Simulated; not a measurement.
# CuNiP2, a composed functional: a self-consistent calculation at fixed positions

Program: an electronic-structure code (development build), plane waves with its own PAW datasets. The cell is a known structure type with other elements put in, then strained and with its atoms displaced. It was generated, and needn't be a real material.

## Input

Lengths are in Å, energies in eV and positions fractional. Keys for the starting density, mixing and convergence are left out.

```yaml
crystal:
  lattice:
    - [3.680368, -0.086466, 0.042671]
    - [-1.915066, 3.172217, -0.040701]
    - [0.054123, -0.028362, 4.508677]
  atoms:
    - { symbol: Cu, position: [0.969147, 0.931734, 0.040595] }
    - { symbol: Ni, position: [0.993556, 0.030441, 0.484475] }
    - { symbol: P, position: [0.380203, 0.742208, 0.285737] }
    - { symbol: P, position: [0.749147, 0.402234, 0.666288] }
kpoints:
  mp_grid: { grid: [6, 6, 4], shift: [0.0, 0.0, 0.0] }
magnetization:
  spin_polarized: true
scf:
  occupations: { method: tetrahedron }
hamiltonian:
  pseudopotentials: { kind: paw }
  xc: { exchange: slater, correlation: lyp }
basis:
  ecutwfc: 420
```

## Result

- Free energy: -13690.6334 eV per cell, -3422.6584 eV per atom (its zero depends on the PAW datasets)
- Valence electrons: 47
- k-points at the start of the run: 76
- Spin: collinear, with every site's spin moment under 0.01 μB

Electrons near each atom are the smooth valence density's integral over a sphere (radii in Å: Cu 1.40, Ni 1.38, P 1.39). The spheres may overlap, only waves up to 11 Å⁻¹ are summed, and the values aren't ionic charges.

| Atom | Electrons |
|---|---|
| Cu 1 | 19.35 |
| Ni 2 | 18.98 |
| P 3 | 5.01 |
| P 4 | 4.80 |

Long-wave Fourier components of the smooth valence density, as its integral over the cell times exp(-iG·r), in electrons:

| h k l | d, Å | Re | Im |
|---|---|---|---|
| 0 0 1 | 4.508 | -1.74 | -6.08 |
| 1 -1 0 | 3.237 | 25.9 | -0.35 |
| 0 1 0 | 3.126 | 25.5 | 4.36 |
| 1 0 0 | 3.106 | 26.9 | 4.03 |
| 1 -1 1 | 2.663 | 2.36 | -10.1 |
| 1 -1 -1 | 2.597 | -0.20 | -1.28 |
| 0 1 -1 | 2.583 | -2.86 | 13.0 |
| 1 0 1 | 2.574 | -0.57 | -2.19 |
| 0 1 1 | 2.555 | 2.88 | 2.80 |
| 1 0 -1 | 2.541 | 1.45 | 5.33 |
| 0 0 2 | 2.254 | 21.0 | -4.15 |
| 1 -1 2 | 1.873 | 16.7 | -3.21 |
| 1 -2 0 | 1.851 | 17.4 | -2.46 |
| 0 1 -2 | 1.838 | 15.3 | 4.73 |

This state isn't known to be the ground state.
